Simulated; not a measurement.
# O6NaSr2Ni, r2SCAN: a self-consistent calculation at fixed positions

Program: an electronic-structure code (development build), plane waves with its own PAW datasets. The cell is a known structure type with other elements put in, at an estimated volume. It was generated, and needn't be a real material.

## Input

Lengths are in Å, energies in eV and positions fractional. Keys for the starting density, mixing and convergence are left out.

```yaml
crystal:
  lattice:
    - [0.0, 3.973041, 3.973041]
    - [3.973041, 0.0, 3.973041]
    - [3.973041, 3.973041, 0.0]
  atoms:
    - { symbol: O, position: [0.75, 0.25, 0.25] }
    - { symbol: O, position: [0.25, 0.75, 0.25] }
    - { symbol: O, position: [0.25, 0.75, 0.75] }
    - { symbol: O, position: [0.75, 0.25, 0.75] }
    - { symbol: O, position: [0.25, 0.25, 0.75] }
    - { symbol: O, position: [0.75, 0.75, 0.25] }
    - { symbol: Na, position: [0.0, 0.0, 0.0] }
    - { symbol: Sr, position: [0.25, 0.25, 0.25] }
    - { symbol: Sr, position: [0.75, 0.75, 0.75] }
    - { symbol: Ni, position: [0.5, 0.5, 0.5] }
kpoints:
  mp_grid: { grid: [4, 4, 4], shift: [0.0, 0.0, 0.0] }
magnetization:
  spin_polarized: false
scf:
  occupations: { method: methfessel_paxton, width: 0.0144 }
  lower_state_search: "off"
hamiltonian:
  pseudopotentials: { kind: paw }
  xc: r2scan
basis:
  ecutwfc: 500
```

## Result

- Free energy: -17853.5919 eV per cell, -1785.3592 eV per atom (its zero depends on the PAW datasets)
- Energy extrapolated to zero smearing: -17853.5918 eV per cell
- Valence electrons: 83
- k-points at the start of the run: 8
- Spin: not polarised

Electrons near each atom are the smooth valence density's integral over a sphere (radii in Å: O 0.95, Na 1.40, Sr 1.40, Ni 1.38). The spheres may overlap, only waves up to 11 Å⁻¹ are summed, and the values aren't ionic charges.

| Atom | Electrons |
|---|---|
| O 1 | 5.51 |
| O 2 | 5.51 |
| O 3 | 5.51 |
| O 4 | 5.51 |
| O 5 | 5.51 |
| O 6 | 5.51 |
| Na 7 | 9.78 |
| Sr 8 | 7.98 |
| Sr 9 | 7.98 |
| Ni 10 | 18.07 |

Long-wave Fourier components of the smooth valence density, as its integral over the cell times exp(-iG·r), in electrons:

| h k l | d, Å | Re | Im |
|---|---|---|---|
| 0 1 0 | 4.588 | -7.78 | 0.00 |
| 1 0 0 | 4.588 | -7.78 | 0.00 |
| 0 0 1 | 4.588 | -7.78 | 0.00 |
| 1 1 1 | 4.588 | -7.78 | 0.00 |
| 0 1 1 | 3.973 | 20.4 | 0.00 |
| 1 0 1 | 3.973 | 20.4 | 0.00 |
| 1 1 0 | 3.973 | 20.4 | 0.00 |
| 0 1 -1 | 2.809 | 19.4 | 0.00 |
| 1 0 -1 | 2.809 | 19.4 | 0.00 |
| 1 2 1 | 2.809 | 19.4 | 0.00 |
| 1 -1 0 | 2.809 | 19.4 | 0.00 |
| 2 1 1 | 2.809 | 19.4 | 0.00 |
| 1 1 2 | 2.809 | 19.4 | 0.00 |
| 1 2 0 | 2.396 | -5.86 | 0.00 |

This state isn't known to be the ground state.
